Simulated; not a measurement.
# Cr2O4, r2SCAN: a self-consistent calculation at fixed positions

Program: an electronic-structure code (development build), plane waves with its own PAW datasets. The cell is a known structure type with other elements put in, at an estimated volume. It was generated, and needn't be a real material.

## Input

Lengths are in Å, energies in eV and positions fractional. Keys for the starting density, mixing and convergence are left out.

```yaml
crystal:
  lattice:
    - [4.50379583, 0.0, 0.0]
    - [0.0, 4.50379583, 0.0]
    - [0.0, 0.0, 2.96057774]
  symmetry: { detect: false, time_reversal: true }
  atoms:
    - { symbol: Cr, position: [0.0, 0.0, 0.0], spin: 3.0 }
    - { symbol: Cr, position: [0.5, 0.5, 0.5], spin: -3.0 }
    - { symbol: O, position: [0.304, 0.304, 0.0] }
    - { symbol: O, position: [0.696, 0.696, 0.0] }
    - { symbol: O, position: [0.804, 0.196, 0.5] }
    - { symbol: O, position: [0.196, 0.804, 0.5] }
kpoints:
  mp_grid: { grid: [4, 4, 6], shift: [0.5, 0.5, 0.0] }
magnetization:
  spin_polarized: true
scf:
  occupations: { method: fermi_dirac, width: 0.0101 }
hamiltonian:
  pseudopotentials: { kind: paw }
  xc: r2scan
basis:
  ecutwfc: 500
```

## Result

- Free energy: -9042.3142 eV per cell, -1507.0524 eV per atom (its zero depends on the PAW datasets)
- Energy extrapolated to zero smearing: -9042.3139 eV per cell
- Valence electrons: 52
- k-points at the start of the run: 48
- Spin: collinear
- Total spin moment of the cell: about -4.0 μB

Electrons near each atom are the smooth valence density's integral over a sphere (radii in Å: Cr 1.40, O 0.95). The spheres may overlap, only waves up to 11 Å⁻¹ are summed, and the values aren't ionic charges. The spin moments are the program's own, from other spheres that don't overlap.

| Atom | Electrons | Spin moment, μB |
|---|---|---|
| Cr 1 | 14.32 | -1.93 |
| Cr 2 | 14.32 | -1.93 |
| O 3 | 5.73 | 0.15 |
| O 4 | 5.73 | 0.15 |
| O 5 | 5.73 | 0.15 |
| O 6 | 5.73 | 0.15 |

Long-wave Fourier components of the smooth valence density, as its integral over the cell times exp(-iG·r), in electrons:

| h k l | d, Å | Re | Im |
|---|---|---|---|
| 1 1 0 | 3.185 | 21.0 | 0.00 |
| 1 -1 0 | 3.185 | 21.0 | 0.00 |
| 0 1 1 | 2.474 | 10.8 | 0.00 |
| 0 1 -1 | 2.474 | 10.8 | 0.00 |
| 1 0 1 | 2.474 | 10.8 | 0.00 |
| 1 0 -1 | 2.474 | 10.8 | 0.00 |
| 0 2 0 | 2.252 | 3.94 | 0.00 |
| 2 0 0 | 2.252 | 3.94 | 0.00 |
| 1 1 1 | 2.168 | -11.9 | 0.00 |
| 1 1 -1 | 2.168 | -11.9 | 0.00 |
| 1 -1 1 | 2.168 | 11.9 | 0.00 |
| 1 -1 -1 | 2.168 | 11.9 | 0.00 |
| 1 2 0 | 2.014 | 7.28 | 0.00 |
| 1 -2 0 | 2.014 | -7.28 | 0.00 |

This state isn't known to be the ground state.
